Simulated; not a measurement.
# F11ReAs, PBE: a self-consistent calculation at fixed positions

Program: an electronic-structure code (development build), plane waves with its own PAW datasets. The cell is a crystal's, with a point defect. It was generated, and needn't be a real material.

## Input

Lengths are in Å, energies in eV and positions fractional. Keys for the starting density, mixing and convergence are left out.

```yaml
crystal:
  lattice:
    - [2.685232, 4.122135, -0.000209]
    - [2.684638, -4.121748, 7.1e-05]
    - [1.898214, 0.000305, -4.942311]
  atoms:
    - { symbol: F, position: [0.639314, 0.314457, 0.993166] }
    - { symbol: F, position: [0.317076, 0.642128, 0.001866] }
    - { symbol: F, position: [0.825841, 0.169863, 0.504875] }
    - { symbol: F, position: [0.169704, 0.845164, 0.503386] }
    - { symbol: F, position: [0.49112, 0.479182, 0.50151] }
    - { symbol: Re, position: [0.963909, 0.984362, 0.020411] }
    - { symbol: F, position: [0.652986, 0.952712, 0.215041] }
    - { symbol: F, position: [0.069178, 0.332578, 0.810986] }
    - { symbol: F, position: [0.338215, 0.060746, 0.766642] }
    - { symbol: F, position: [0.884229, 0.639645, 0.222122] }
    - { symbol: F, position: [0.798414, 0.783775, 0.803027] }
    - { symbol: F, position: [0.180188, 0.224538, 0.19432] }
    - { symbol: As, position: [0.160295, 0.472757, 0.395165] }
kpoints:
  mp_grid: { grid: [4, 4, 4], shift: [0.5, 0.5, 0.0] }
magnetization:
  spin_polarized: false
scf:
  occupations: { method: fermi_dirac }
  lower_state_search: "off"
hamiltonian:
  pseudopotentials: { kind: paw }
  xc: pbe
total_charge: 2
basis:
  ecutwfc: 420
```

## Result

- Free energy: -24611.6569 eV per cell, -1893.2044 eV per atom (its zero depends on the PAW datasets)
- Energy extrapolated to zero smearing: -24611.5336 eV per cell
- Valence electrons: 105
- k-points at the start of the run: 32
- Spin: not polarised

Electrons near each atom are the smooth valence density's integral over a sphere (radii in Å: F 0.96, Re 1.40, As 1.40). The spheres may overlap, only waves up to 11 Å⁻¹ are summed, and the values aren't ionic charges.

| Atom | Electrons |
|---|---|
| F 1 | 6.48 |
| F 2 | 6.63 |
| F 3 | 6.84 |
| F 4 | 6.57 |
| F 5 | 6.65 |
| Re 6 | 17.37 |
| F 7 | 6.98 |
| F 8 | 6.96 |
| F 9 | 6.64 |
| F 10 | 6.95 |
| F 11 | 6.71 |
| F 12 | 6.95 |
| As 13 | 15.96 |

Long-wave Fourier components of the smooth valence density, as its integral over the cell times exp(-iG·r), in electrons:

| h k l | d, Å | Re | Im |
|---|---|---|---|
| 0 0 1 | 4.942 | 4.89 | -8.37 |
| 1 0 0 | 4.283 | 17.2 | -7.06 |
| 0 1 0 | 4.283 | -0.17 | -4.04 |
| 1 -1 0 | 4.122 | 8.68 | 11.7 |
| 1 0 1 | 3.878 | 1.75 | 4.51 |
| 0 1 1 | 3.877 | 14.1 | 8.33 |
| 1 -1 1 | 3.166 | 17.2 | -2.10 |
| 1 -1 -1 | 3.165 | 1.32 | -4.90 |
| 1 0 -1 | 2.835 | 0.88 | 11.6 |
| 0 1 -1 | 2.835 | 8.34 | -4.64 |
| 1 1 1 | 2.652 | 8.14 | 2.26 |
| 1 1 0 | 2.506 | -0.36 | 9.39 |
| 1 0 2 | 2.497 | 4.12 | 1.82 |
| 0 1 2 | 2.497 | -4.71 | -12.7 |

This state isn't known to be the ground state.
